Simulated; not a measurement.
# Hg2Sr, PBE: a self-consistent calculation at fixed positions

Program: an electronic-structure code (development build), plane waves with its own PAW datasets. The cell matches entry 1523858 of the Crystallography Open Database, at 1.024 times its volume per atom.

## Input

Lengths are in Å, energies in eV and positions fractional. Keys for the starting density, mixing and convergence are left out.

```yaml
crystal:
  lattice:
    - [4.968988, 0.0, 0.0]
    - [-2.484494, 4.303271, 0.0]
    - [0.0, 0.0, 3.900389]
  atoms:
    - { symbol: Hg, position: [0.3333, 0.6667, 0.5] }
    - { symbol: Hg, position: [0.6666, 0.3333, 0.5] }
    - { symbol: Sr, position: [0.0, 0.0, 0.0] }
kpoints:
  mp_grid: { grid: [4, 4, 5], shift: [0.0, 0.0, 0.5] }
magnetization:
  spin_polarized: false
scf:
  occupations: { method: cold, width: 0.0653 }
  lower_state_search: "off"
hamiltonian:
  pseudopotentials: { kind: paw }
  xc: pbe
basis:
  ecutwfc: 420
```

## Result

- Free energy: -31172.5427 eV per cell, -10390.8476 eV per atom (its zero depends on the PAW datasets)
- Energy extrapolated to zero smearing: -31172.5417 eV per cell
- Valence electrons: 50
- k-points at the start of the run: 21
- Spin: not polarised

Electrons near each atom are the smooth valence density's integral over a sphere (radii in Å: Hg 1.40, Sr 1.40). The spheres may overlap, only waves up to 11 Å⁻¹ are summed, and the values aren't ionic charges.

| Atom | Electrons |
|---|---|
| Hg 1 | 18.64 |
| Hg 2 | 18.64 |
| Sr 3 | 8.01 |

Long-wave Fourier components of the smooth valence density, as the integral over the cell of the density times exp(-iG·r), in electrons:

| h k l | d, Å | Re | Im |
|---|---|---|---|
| 0 1 0 | 4.303 | -9.27 | 0.00 |
| 1 0 0 | 4.303 | -9.28 | 0.00 |
| 1 -1 0 | 4.303 | -9.28 | 0.00 |
| 0 0 1 | 3.900 | -24.0 | 0.00 |
| 0 1 1 | 2.890 | 16.5 | 0.00 |
| 0 1 -1 | 2.890 | 16.5 | 0.00 |
| 1 0 1 | 2.890 | 16.5 | 0.00 |
| 1 0 -1 | 2.890 | 16.5 | 0.00 |
| 1 -1 1 | 2.890 | 16.5 | 0.00 |
| 1 -1 -1 | 2.890 | 16.5 | 0.00 |
| 1 1 0 | 2.485 | 24.2 | 0.01 |
| 1 -2 0 | 2.485 | 24.2 | 0.01 |
| 2 -1 0 | 2.485 | 24.2 | 0.01 |
| 0 2 0 | 2.152 | -5.87 | 0.00 |

This state isn't known to be the ground state.
